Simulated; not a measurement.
# Ge4Fe4Dy2, a composed functional: a self-consistent calculation at fixed positions

Program: an electronic-structure code (development build), plane waves with its own PAW datasets. The cell is strained, with displaced atoms. It was generated, and needn't be a real material.

## Input

Lengths are in Å, energies in eV and positions fractional. Keys for the starting density, mixing and convergence are left out.

```yaml
crystal:
  lattice:
    - [0.001816, 7.911629, -0.004282]
    - [3.948654, 0.000908, 0.001011]
    - [1.973445, 1.981188, -5.226754]
  atoms:
    - { symbol: Ge, position: [0.184362, 0.41819, 0.258912] }
    - { symbol: Ge, position: [0.694113, 0.441053, 0.205882] }
    - { symbol: Ge, position: [0.311649, 0.535457, 0.75691] }
    - { symbol: Ge, position: [0.816094, 0.654511, 0.736426] }
    - { symbol: Fe, position: [0.374473, 0.251425, 0.482407] }
    - { symbol: Fe, position: [0.858936, 0.21482, 0.507073] }
    - { symbol: Fe, position: [0.094036, 0.718118, 0.511045] }
    - { symbol: Fe, position: [0.635955, 0.724861, 0.489651] }
    - { symbol: Dy, position: [0.993501, 0.021331, 0.005899] }
    - { symbol: Dy, position: [0.503465, 0.035306, 0.991339] }
kpoints:
  mp_grid: { grid: [3, 5, 4], shift: [0.5, 0.0, 0.0] }
magnetization:
  spin_polarized: false
scf:
  occupations: { method: fermi_dirac }
hamiltonian:
  pseudopotentials: { kind: paw }
  xc: { exchange: r2scan, correlation: pbe }
basis:
  ecutwfc: 500
```

## Result

- Free energy: -56374.0877 eV per cell, -5637.4088 eV per atom (its zero depends on the PAW datasets)
- Energy extrapolated to zero smearing: -56373.6430 eV per cell
- Valence electrons: 160
- k-points at the start of the run: 31
- Spin: not polarised

Electrons near each atom are the smooth valence density's integral over a sphere (radii in Å: Ge 1.40, Fe 1.40, Dy 1.40). The spheres may overlap, only waves up to 11 Å⁻¹ are summed, and the values aren't ionic charges.

| Atom | Electrons |
|---|---|
| Ge 1 | 13.48 |
| Ge 2 | 13.41 |
| Ge 3 | 13.34 |
| Ge 4 | 13.85 |
| Fe 5 | 15.88 |
| Fe 6 | 16.07 |
| Fe 7 | 16.17 |
| Fe 8 | 15.90 |
| Dy 9 | 17.82 |
| Dy 10 | 17.82 |

Long-wave Fourier components of the smooth valence density, as its integral over the cell times exp(-iG·r), in electrons:

| h k l | d, Å | Re | Im |
|---|---|---|---|
| 1 0 0 | 7.397 | 2.59 | 5.25 |
| 1 0 1 | 5.232 | -3.86 | 0.46 |
| 0 0 1 | 5.226 | -21.4 | -0.16 |
| 2 0 1 | 3.701 | -2.54 | -1.17 |
| 2 0 0 | 3.698 | -1.43 | 1.98 |
| 1 0 -1 | 3.695 | -2.89 | -1.29 |
| 0 1 0 | 3.695 | -9.74 | -3.15 |
| 0 1 1 | 3.693 | 6.83 | -3.68 |
| 1 1 1 | 3.484 | -3.74 | -6.68 |
| 1 -1 0 | 3.484 | 11.2 | -0.03 |
| 1 1 0 | 3.152 | -5.98 | 11.9 |
| 1 -1 -1 | 3.150 | -1.97 | -3.90 |
| 2 1 1 | 2.795 | 17.2 | -16.7 |
| 1 0 2 | 2.795 | 8.51 | -0.54 |

This state isn't known to be the ground state.
